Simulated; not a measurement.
# SiTmRh3, a composed functional: a self-consistent calculation at fixed positions

Program: an electronic-structure code (development build), plane waves with its own PAW datasets. The cell is a known structure type with other elements put in, at an estimated volume. It was generated, and needn't be a real material.

## Input

Lengths are in Å, energies in eV and positions fractional. Keys for the starting density, mixing and convergence are left out.

```yaml
crystal:
  lattice:
    - [4.308946, 0.0, 0.0]
    - [0.0, 4.308946, 0.0]
    - [0.0, 0.0, 4.308946]
  atoms:
    - { symbol: Si, position: [0.5, 0.5, 0.5] }
    - { symbol: Tm, position: [0.0, 0.0, 0.0] }
    - { symbol: Rh, position: [0.0, 0.5, 0.5] }
    - { symbol: Rh, position: [0.5, 0.0, 0.5] }
    - { symbol: Rh, position: [0.5, 0.5, 0.0] }
kpoints:
  mp_grid: { grid: [4, 4, 4], shift: [0.5, 0.5, 0.5] }
magnetization:
  spin_polarized: false
scf:
  occupations: { method: cold, width: 0.0237 }
  lower_state_search: "off"
hamiltonian:
  pseudopotentials: { kind: paw }
  xc: { exchange: rpbe, correlation: lda }
basis:
  ecutwfc: 420
```

## Result

- Free energy: -33040.0803 eV per cell, -6608.0161 eV per atom (its zero depends on the PAW datasets)
- Energy extrapolated to zero smearing: -33040.0798 eV per cell
- Valence electrons: 78
- k-points at the start of the run: 4
- Spin: not polarised

Electrons near each atom are the smooth valence density's integral over a sphere (radii in Å: Si 1.40, Tm 1.40, Rh 1.40). The spheres may overlap, only waves up to 11 Å⁻¹ are summed, and the values aren't ionic charges.

| Atom | Electrons |
|---|---|
| Si 1 | 5.72 |
| Tm 2 | 20.90 |
| Rh 3 | 16.66 |
| Rh 4 | 16.66 |
| Rh 5 | 16.66 |

Long-wave Fourier components of the smooth valence density, as its integral over the cell times exp(-iG·r), in electrons:

| h k l | d, Å | Re | Im |
|---|---|---|---|
| 0 0 1 | 4.309 | 2.95 | 0.00 |
| 0 1 0 | 4.309 | 2.95 | 0.00 |
| 1 0 0 | 4.309 | 2.95 | 0.00 |
| 0 1 1 | 3.047 | 6.15 | 0.00 |
| 0 1 -1 | 3.047 | 6.15 | 0.00 |
| 1 0 1 | 3.047 | 6.15 | 0.00 |
| 1 0 -1 | 3.047 | 6.15 | 0.00 |
| 1 1 0 | 3.047 | 6.15 | 0.00 |
| 1 -1 0 | 3.047 | 6.15 | 0.00 |
| 1 1 1 | 2.488 | 40.3 | 0.00 |
| 1 1 -1 | 2.488 | 40.3 | 0.00 |
| 1 -1 1 | 2.488 | 40.3 | 0.00 |
| 1 -1 -1 | 2.488 | 40.3 | 0.00 |
| 0 0 2 | 2.155 | 35.1 | 0.00 |

This state isn't known to be the ground state.
